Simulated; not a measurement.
# AlSe9, a composed functional: a self-consistent calculation at fixed positions

Program: an electronic-structure code (development build), plane waves with its own PAW datasets. The cell is a known structure type with other elements put in, then strained and with its atoms displaced. It was generated, and needn't be a real material.

## Input

Lengths are in Å, energies in eV and positions fractional. Keys for the starting density, mixing and convergence are left out.

```yaml
crystal:
  lattice:
    - [0.089953, 6.865607, -0.138977]
    - [3.276534, -3.486096, 4.882977]
    - [3.293544, 3.576145, -4.831367]
  atoms:
    - { symbol: Al, position: [0.986076, 0.993516, 0.00179] }
    - { symbol: Se, position: [0.464047, 0.466969, 0.501191] }
    - { symbol: Se, position: [0.772019, 0.241468, 0.738642] }
    - { symbol: Se, position: [0.266893, 0.793317, 0.247672] }
    - { symbol: Se, position: [0.21676, 0.218185, 0.800356] }
    - { symbol: Se, position: [0.77522, 0.770621, 0.212422] }
    - { symbol: Se, position: [0.193406, 0.203042, 0.258327] }
    - { symbol: Se, position: [0.785357, 0.770337, 0.744865] }
    - { symbol: Se, position: [0.781648, 0.244782, 0.246608] }
    - { symbol: Se, position: [0.233205, 0.794973, 0.783443] }
kpoints:
  mp_grid: { grid: [2, 2, 2], shift: [0, 0, 0] }
magnetization:
  spin_polarized: false
scf:
  occupations: { method: fermi_dirac }
hamiltonian:
  pseudopotentials: { kind: paw }
  xc:
    exchange: pbe
    correlation: pbe
    exx: { coeff: 0.291, omega: 0.116 }
basis:
  ecutwfc: 420
```

## Result

The hybrid ran on the mesh above. Its free energy and density were then corrected to a 4×4×4 mesh, by adding the change that a PBE run showed between the two meshes.

- Free energy: -49762.3870 eV per cell, -4976.2387 eV per atom (its zero depends on the PAW datasets)
- Valence electrons: 147
- k-points at the start of the run: 8
- Spin: not polarised

Electrons near each atom are the smooth valence density's integral over a sphere (radii in Å: Al 1.40, Se 1.40). The spheres may overlap, only waves up to 11 Å⁻¹ are summed, and the values aren't ionic charges.

| Atom | Electrons |
|---|---|
| Al 1 | 4.45 |
| Se 2 | 14.90 |
| Se 3 | 14.53 |
| Se 4 | 14.53 |
| Se 5 | 15.09 |
| Se 6 | 15.01 |
| Se 7 | 14.97 |
| Se 8 | 14.89 |
| Se 9 | 15.03 |
| Se 10 | 15.03 |

Long-wave Fourier components of the smooth valence density, as its integral over the cell times exp(-iG·r), in electrons:

| h k l | d, Å | Re | Im |
|---|---|---|---|
| 1 -1 1 | 5.687 | -2.66 | -0.62 |
| 1 0 0 | 5.470 | 6.08 | -2.46 |
| 0 1 0 | 5.457 | 7.58 | -3.10 |
| 0 0 1 | 5.374 | -3.12 | -0.51 |
| 1 0 1 | 4.810 | 15.2 | -0.52 |
| 0 1 -1 | 4.784 | 16.7 | 6.71 |
| 1 -1 0 | 4.681 | 16.4 | -2.06 |
| 2 -1 1 | 3.430 | 14.3 | 0.66 |
| 1 -1 2 | 3.421 | 15.3 | 1.89 |
| 1 -2 1 | 3.414 | 13.9 | -2.28 |
| 1 1 0 | 3.364 | 14.5 | -8.60 |
| 0 1 1 | 3.284 | 13.1 | 3.85 |
| 1 0 -1 | 3.281 | 13.3 | -1.78 |
| 2 -1 2 | 2.953 | -0.71 | -3.94 |

This state isn't known to be the ground state.
